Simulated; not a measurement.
# ThTe, a composed functional: a self-consistent calculation at fixed positions

Program: an electronic-structure code (development build), plane waves with its own PAW datasets. The cell is a known structure type with other elements put in, at an estimated volume. It was generated, and needn't be a real material.

## Input

Lengths are in Å, energies in eV and positions fractional. Keys for the starting density, mixing and convergence are left out.

```yaml
crystal:
  lattice:
    - [0.0, 3.257407, 3.257407]
    - [3.257407, 0.0, 3.257407]
    - [3.257407, 3.257407, 0.0]
  atoms:
    - { symbol: Th, position: [0.0, 0.0, 0.0] }
    - { symbol: Te, position: [0.5, 0.5, 0.5] }
kpoints:
  mp_grid: { grid: [3, 3, 3], shift: [0, 0, 0] }
magnetization:
  spin_polarized: false
scf:
  occupations: { method: fermi_dirac, width: 0.0498 }
hamiltonian:
  pseudopotentials: { kind: paw }
  xc: { preset: r2scan0, exx: 0.212 }
basis:
  ecutwfc: 500
```

## Result

The hybrid ran on the mesh above. Its free energy and density were then corrected to a 5×5×5 mesh, by adding the change that an r2SCAN run showed between the two meshes.

- Free energy: -20238.6675 eV per cell, -10119.3337 eV per atom (its zero depends on the PAW datasets)
- Valence electrons: 28
- k-points at the start of the run: 4
- Spin: not polarised

Electrons near each atom are the smooth valence density's integral over a sphere (radii in Å: Th 1.40, Te 1.40). The spheres may overlap, only waves up to 11 Å⁻¹ are summed, and the values aren't ionic charges.

| Atom | Electrons |
|---|---|
| Th 1 | 8.39 |
| Te 2 | 14.26 |

Long-wave Fourier components of the smooth valence density, as the integral over the cell of the density times exp(-iG·r), in electrons:

| h k l | d, Å | Re | Im |
|---|---|---|---|
| 0 1 0 | 3.761 | -5.71 | 0.00 |
| 1 0 0 | 3.761 | -5.71 | 0.00 |
| 0 0 1 | 3.761 | -5.71 | 0.00 |
| 1 1 1 | 3.761 | -5.71 | 0.00 |
| 0 1 1 | 3.257 | 14.3 | 0.00 |
| 1 0 1 | 3.257 | 14.3 | 0.00 |
| 1 1 0 | 3.257 | 14.3 | 0.00 |
| 1 -1 0 | 2.303 | 9.03 | 0.00 |
| 0 1 -1 | 2.303 | 9.03 | 0.00 |
| 1 0 -1 | 2.303 | 9.03 | 0.00 |
| 1 1 2 | 2.303 | 9.03 | 0.00 |
| 1 2 1 | 2.303 | 9.03 | 0.00 |
| 2 1 1 | 2.303 | 9.03 | 0.00 |
| 0 1 2 | 1.964 | -4.81 | 0.00 |

This state isn't known to be the ground state.
